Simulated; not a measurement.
# ZnAgO2CaP2, PBE: a self-consistent calculation at fixed positions

Program: an electronic-structure code (development build), plane waves with its own PAW datasets. The cell is a crystal's, with a point defect. It was generated, and needn't be a real material.

## Input

Lengths are in Å, energies in eV and positions fractional. Keys for the starting density, mixing and convergence are left out.

```yaml
crystal:
  lattice:
    - [2.499034, 4.346917, -0.066968]
    - [-2.70098, 4.463511, 0.058317]
    - [-0.185508, -0.007396, 7.864404]
  atoms:
    - { symbol: Zn, position: [0.662396, 0.645279, 0.716597] }
    - { symbol: Ag, position: [0.327857, 0.330856, 0.283363] }
    - { symbol: O, position: [0.647192, 0.679727, 0.449557] }
    - { symbol: O, position: [0.361944, 0.343785, 0.562734] }
    - { symbol: Ca, position: [0.027499, 0.989981, 0.005823] }
    - { symbol: P, position: [0.630104, 0.703006, 0.248696] }
    - { symbol: P, position: [0.328343, 0.339483, 0.729935] }
kpoints:
  mp_grid: { grid: [4, 4, 3], shift: [0.5, 0.0, 0.5] }
magnetization:
  spin_polarized: false
scf:
  occupations: { method: fermi_dirac }
  lower_state_search: "off"
hamiltonian:
  pseudopotentials: { kind: paw }
  xc: pbe
basis:
  ecutwfc: 420
```

## Result

- Free energy: -15369.2367 eV per cell, -2195.6052 eV per atom (its zero depends on the PAW datasets)
- Energy extrapolated to zero smearing: -15369.1785 eV per cell
- Valence electrons: 63
- k-points at the start of the run: 24
- Spin: not polarised

Electrons near each atom are the smooth valence density's integral over a sphere (radii in Å: Zn 1.40, Ag 1.40, O 0.95, Ca 1.40, P 1.39). The spheres may overlap, only waves up to 11 Å⁻¹ are summed, and the values aren't ionic charges.

| Atom | Electrons |
|---|---|
| Zn 1 | 10.95 |
| Ag 2 | 17.88 |
| O 3 | 5.76 |
| O 4 | 6.07 |
| Ca 5 | 8.23 |
| P 6 | 5.22 |
| P 7 | 6.62 |

Long-wave Fourier components of the smooth valence density, as its integral over the cell times exp(-iG·r), in electrons:

| h k l | d, Å | Re | Im |
|---|---|---|---|
| 0 0 1 | 7.858 | -8.52 | -6.40 |
| 0 1 0 | 4.564 | -14.4 | -4.54 |
| 1 1 0 | 4.402 | -11.8 | 3.35 |
| 1 0 0 | 4.386 | -15.5 | -6.72 |
| 0 1 1 | 4.017 | 2.04 | 1.43 |
| 0 0 2 | 3.929 | -13.2 | 0.35 |
| 1 0 -1 | 3.900 | 28.7 | -2.07 |
| 0 1 -1 | 3.879 | 26.1 | 1.30 |
| 1 1 -1 | 3.846 | -0.50 | -6.46 |
| 1 1 1 | 3.834 | 25.4 | 2.49 |
| 1 0 1 | 3.763 | 1.00 | 1.73 |
| 0 1 2 | 3.038 | 16.0 | 4.86 |
| 1 0 -2 | 2.990 | 10.1 | 3.75 |
| 1 1 -2 | 2.936 | 15.2 | -1.09 |

This state isn't known to be the ground state.
